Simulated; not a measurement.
# YGe2Rh2, PBEsol: a self-consistent calculation at fixed positions

Program: an electronic-structure code (development build), plane waves with its own PAW datasets. The cell matches entry 1538025 of the Crystallography Open Database, at 1.044 times its volume per atom.

## Input

Lengths are in Å, energies in eV and positions fractional. Keys for the starting density, mixing and convergence are left out.

```yaml
crystal:
  lattice:
    - [0.0, 4.162773, 0.0]
    - [4.162773, 0.0, 0.0]
    - [2.081387, 2.081387, -5.177849]
  atoms:
    - { symbol: "Y", position: [0.0, 0.0, 0.0] }
    - { symbol: Ge, position: [0.378, 0.378, 0.244] }
    - { symbol: Ge, position: [0.622, 0.622, 0.756] }
    - { symbol: Rh, position: [0.75, 0.25, 0.5] }
    - { symbol: Rh, position: [0.25, 0.75, 0.5] }
kpoints:
  mp_grid: { grid: [5, 5, 4], shift: [0.0, 0.0, 0.5] }
magnetization:
  spin_polarized: false
scf:
  occupations: { method: fermi_dirac }
  lower_state_search: "off"
hamiltonian:
  pseudopotentials: { kind: paw }
  xc: pbesol
basis:
  ecutwfc: 420
```

## Result

- Free energy: -24984.1967 eV per cell, -4996.8393 eV per atom (its zero depends on the PAW datasets)
- Energy extrapolated to zero smearing: -24984.1566 eV per cell
- Valence electrons: 73
- k-points at the start of the run: 30
- Spin: not polarised

Electrons near each atom are the smooth valence density's integral over a sphere (radii in Å: Y 1.40, Ge 1.40, Rh 1.40). The spheres may overlap, only waves up to 11 Å⁻¹ are summed, and the values aren't ionic charges.

| Atom | Electrons |
|---|---|
| Y 1 | 8.83 |
| Ge 2 | 13.40 |
| Ge 3 | 13.40 |
| Rh 4 | 16.46 |
| Rh 5 | 16.46 |

Long-wave Fourier components of the smooth valence density, as its integral over the cell times exp(-iG·r), in electrons:

| h k l | d, Å | Re | Im |
|---|---|---|---|
| 0 0 1 | 5.178 | -19.8 | 0.00 |
| 0 1 0 | 3.862 | -9.09 | 0.00 |
| 0 1 1 | 3.862 | -9.09 | 0.00 |
| 1 0 0 | 3.862 | -9.09 | 0.00 |
| 1 0 1 | 3.862 | -9.09 | 0.00 |
| 1 1 1 | 2.943 | 3.08 | 0.00 |
| 1 -1 0 | 2.943 | 3.07 | 0.00 |
| 0 1 2 | 2.657 | 16.4 | 0.00 |
| 0 1 -1 | 2.657 | 16.4 | 0.00 |
| 1 0 2 | 2.657 | 16.4 | 0.00 |
| 1 0 -1 | 2.657 | 16.4 | 0.00 |
| 0 0 2 | 2.589 | 5.13 | 0.00 |
| 1 1 0 | 2.559 | 23.2 | 0.00 |
| 1 1 2 | 2.559 | 23.2 | 0.00 |

This state isn't known to be the ground state.
